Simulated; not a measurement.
# Pt8Sb8, r2SCAN: a self-consistent calculation at fixed positions

Program: an electronic-structure code (development build), plane waves with its own PAW datasets. The cell is a slab in vacuum. It was generated, and needn't be a real material.

## Input

Lengths are in Å, energies in eV and positions fractional. Keys for the starting density, mixing and convergence are left out.

```yaml
crystal:
  lattice:
    - [4.029482, 0.0, 0.0]
    - [-1.930802, 6.473313, 0.0]
    - [0.0, 0.0, 27.57573439]
  atoms:
    - { symbol: Pt, position: [0.796473, 0.19814, 0.37175927] }
    - { symbol: Pt, position: [0.358457, 0.542458, 0.46713507] }
    - { symbol: Pt, position: [0.87576, 0.830492, 0.57733592] }
    - { symbol: Pt, position: [0.719384, 0.215685, 0.68803727] }
    - { symbol: Pt, position: [0.861016, 0.543586, 0.30824202] }
    - { symbol: Pt, position: [0.473177, 0.847259, 0.41503022] }
    - { symbol: Pt, position: [0.174518, 0.220129, 0.53292026] }
    - { symbol: Pt, position: [0.761513, 0.505528, 0.64546173] }
    - { symbol: Sb, position: [0.067833, 0.953772, 0.35206302] }
    - { symbol: Sb, position: [0.769835, 0.310051, 0.47226644] }
    - { symbol: Sb, position: [0.38139, 0.588861, 0.57087072] }
    - { symbol: Sb, position: [0.954961, 0.895577, 0.67929669] }
    - { symbol: Sb, position: [0.383041, 0.493586, 0.3644599] }
    - { symbol: Sb, position: [0.025424, 0.842431, 0.47993994] }
    - { symbol: Sb, position: [0.713858, 0.168418, 0.58579156] }
    - { symbol: Sb, position: [0.303456, 0.50722, 0.69175798] }
kpoints:
  mp_grid: { grid: [5, 3, 1], shift: [0.5, 0.0, 0.0] }
magnetization:
  spin_polarized: false
scf:
  occupations: { method: methfessel_paxton, width: 0.0193 }
  lower_state_search: "off"
hamiltonian:
  pseudopotentials: { kind: paw }
  xc: r2scan
efield:
  axis: 3
  dipole_correction: true
  amplitude: -0.196
basis:
  ecutwfc: 500
```

## Result

- Free energy: -152282.0748 eV per cell, -9517.6297 eV per atom (its zero depends on the PAW datasets)
- Energy extrapolated to zero smearing: -152282.0745 eV per cell
- Valence electrons: 264
- k-points at the start of the run: 8
- Spin: not polarised

Electrons near each atom are the smooth valence density's integral over a sphere (radii in Å: Pt 1.40, Sb 1.40). The spheres may overlap, only waves up to 11 Å⁻¹ are summed, and the values aren't ionic charges.

| Atom | Electrons |
|---|---|
| Pt 1 | 17.30 |
| Pt 2 | 17.45 |
| Pt 3 | 17.47 |
| Pt 4 | 17.35 |
| Pt 5 | 16.97 |
| Pt 6 | 17.36 |
| Pt 7 | 17.52 |
| Pt 8 | 17.85 |
| Sb 9 | 13.31 |
| Sb 10 | 13.37 |
| Sb 11 | 13.57 |
| Sb 12 | 13.08 |
| Sb 13 | 13.28 |
| Sb 14 | 13.21 |
| Sb 15 | 13.46 |
| Sb 16 | 13.54 |

Long-wave Fourier components of the smooth valence density, as its integral over the cell times exp(-iG·r), in electrons:

| h k l | d, Å | Re | Im |
|---|---|---|---|
| 0 0 1 | 27.576 | -189 | 14.2 |
| 0 0 2 | 13.788 | 37.4 | -7.31 |
| 0 0 3 | 9.192 | 53.1 | -10.6 |
| 0 0 4 | 6.894 | -34.5 | 11.7 |
| 0 1 0 | 6.473 | -23.8 | -4.26 |
| 0 1 1 | 6.302 | 19.5 | 0.58 |
| 0 1 -1 | 6.302 | 2.89 | 1.92 |
| 0 1 2 | 5.860 | 4.12 | 8.57 |
| 0 1 -2 | 5.860 | 15.5 | -1.08 |
| 0 0 5 | 5.515 | -22.6 | 9.36 |
| 0 1 3 | 5.293 | -13.3 | -10.1 |
| 0 1 -3 | 5.293 | -9.75 | 3.03 |
| 0 1 4 | 4.719 | -8.89 | -6.36 |
| 0 1 -4 | 4.719 | -7.37 | -1.12 |

This state isn't known to be the ground state.
